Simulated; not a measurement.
# Nb2O4ClGd, PBE: a self-consistent calculation at fixed positions

Program: an electronic-structure code (development build), plane waves with its own PAW datasets. The cell is a known structure type with other elements put in, at an estimated volume. It was generated, and needn't be a real material.

## Input

Lengths are in Å, energies in eV and positions fractional. Keys for the starting density, mixing and convergence are left out.

```yaml
crystal:
  lattice:
    - [3.587807, 0.0, 0.0]
    - [0.0, 3.587807, 0.0]
    - [0.0, 0.0, 8.259048]
  atoms:
    - { symbol: Nb, position: [0.5, 0.5, 0.7176] }
    - { symbol: Nb, position: [0.5, 0.5, 0.2824] }
    - { symbol: O, position: [0.5, 0.0, 0.843] }
    - { symbol: O, position: [0.0, 0.5, 0.843] }
    - { symbol: O, position: [0.5, 0.0, 0.157] }
    - { symbol: O, position: [0.0, 0.5, 0.157] }
    - { symbol: Cl, position: [0.0, 0.0, 0.5] }
    - { symbol: Gd, position: [0.0, 0.0, 0.0] }
kpoints:
  mp_grid: { grid: [5, 5, 2], shift: [0.0, 0.0, 0.5] }
magnetization:
  spin_polarized: false
scf:
  occupations: { method: fermi_dirac }
  lower_state_search: "off"
hamiltonian:
  pseudopotentials: { kind: paw }
  xc: pbe
basis:
  ecutwfc: 420
```

## Result

- Free energy: -21785.1609 eV per cell, -2723.1451 eV per atom (its zero depends on the PAW datasets)
- Energy extrapolated to zero smearing: -21784.8096 eV per cell
- Valence electrons: 75
- k-points at the start of the run: 6
- Spin: not polarised

Electrons near each atom are the smooth valence density's integral over a sphere (radii in Å: Nb 1.40, O 0.95, Cl 1.28, Gd 1.40). The spheres may overlap, only waves up to 11 Å⁻¹ are summed, and the values aren't ionic charges.

| Atom | Electrons |
|---|---|
| Nb 1 | 11.47 |
| Nb 2 | 11.47 |
| O 3 | 5.81 |
| O 4 | 5.81 |
| O 5 | 5.81 |
| O 6 | 5.81 |
| Cl 7 | 6.18 |
| Gd 8 | 16.46 |

Long-wave Fourier components of the smooth valence density, as its integral over the cell times exp(-iG·r), in electrons:

| h k l | d, Å | Re | Im |
|---|---|---|---|
| 0 0 1 | 8.259 | 18.2 | 0.00 |
| 0 0 2 | 4.130 | -6.24 | 0.00 |
| 0 1 0 | 3.588 | 0.45 | 0.00 |
| 1 0 0 | 3.588 | 0.45 | 0.00 |
| 0 1 1 | 3.291 | 10.6 | 0.00 |
| 0 1 -1 | 3.291 | 10.6 | 0.00 |
| 1 0 1 | 3.291 | 10.6 | 0.00 |
| 1 0 -1 | 3.291 | 10.6 | 0.00 |
| 0 0 3 | 2.753 | -3.35 | 0.00 |
| 0 1 2 | 2.708 | 23.5 | 0.00 |
| 0 1 -2 | 2.708 | 23.5 | 0.00 |
| 1 0 2 | 2.708 | 23.5 | 0.00 |
| 1 0 -2 | 2.708 | 23.5 | 0.00 |
| 1 1 0 | 2.537 | 6.93 | 0.00 |

This state isn't known to be the ground state.
